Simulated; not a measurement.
# O4Zr2, PBE: a self-consistent calculation at fixed positions

Program: an electronic-structure code (development build), plane waves with its own PAW datasets. The cell matches entry 1539831 of the Crystallography Open Database, at 1.026 times its volume per atom.

## Input

Lengths are in Å, energies in eV and positions fractional. Keys for the starting density, mixing and convergence are left out.

```yaml
crystal:
  lattice:
    - [3.62295995, 0.0, 0.0]
    - [0.0, 3.62295995, 0.0]
    - [0.0, 0.0, 5.22422028]
  atoms:
    - { symbol: O, position: [0.25, 0.25, 0.454] }
    - { symbol: O, position: [0.25, 0.25, 0.954] }
    - { symbol: O, position: [0.75, 0.75, 0.546] }
    - { symbol: O, position: [0.75, 0.75, 0.046] }
    - { symbol: Zr, position: [0.75, 0.25, 0.25] }
    - { symbol: Zr, position: [0.25, 0.75, 0.75] }
kpoints:
  mp_grid: { grid: [5, 5, 4], shift: [0.5, 0.5, 0.0] }
magnetization:
  spin_polarized: false
scf:
  occupations: { method: fermi_dirac, width: 0.0533 }
  lower_state_search: "off"
hamiltonian:
  pseudopotentials: { kind: paw }
  xc: pbe
basis:
  ecutwfc: 420
```

## Result

- Free energy: -10647.8254 eV per cell, -1774.6376 eV per atom (its zero depends on the PAW datasets)
- Energy extrapolated to zero smearing: -10647.8254 eV per cell
- Valence electrons: 48
- k-points at the start of the run: 18
- Spin: not polarised

Electrons near each atom are the smooth valence density's integral over a sphere (radii in Å: O 0.95, Zr 1.40). The spheres may overlap, only waves up to 11 Å⁻¹ are summed, and the values aren't ionic charges.

| Atom | Electrons |
|---|---|
| O 1 | 5.78 |
| O 2 | 5.78 |
| O 3 | 5.78 |
| O 4 | 5.78 |
| Zr 5 | 10.20 |
| Zr 6 | 10.20 |

Long-wave Fourier components of the smooth valence density, as its integral over the cell times exp(-iG·r), in electrons:

| h k l | d, Å | Re | Im |
|---|---|---|---|
| 0 1 1 | 2.977 | -11.6 | 0.00 |
| 0 1 -1 | 2.977 | 11.6 | 0.00 |
| 1 0 1 | 2.977 | 11.6 | 0.00 |
| 1 0 -1 | 2.977 | -11.6 | 0.00 |
| 0 0 2 | 2.612 | 3.86 | 0.00 |
| 1 1 0 | 2.562 | -6.62 | 0.00 |
| 1 -1 0 | 2.562 | 6.62 | 0.00 |
| 0 1 2 | 2.119 | 7.29 | 0.00 |
| 0 1 -2 | 2.119 | -7.29 | 0.00 |
| 1 0 2 | 2.119 | 7.29 | 0.00 |
| 1 0 -2 | 2.119 | -7.29 | 0.00 |
| 1 1 2 | 1.829 | -14.2 | 0.00 |
| 1 1 -2 | 1.829 | -14.2 | 0.00 |
| 1 -1 2 | 1.829 | 14.2 | 0.00 |

This state isn't known to be the ground state.
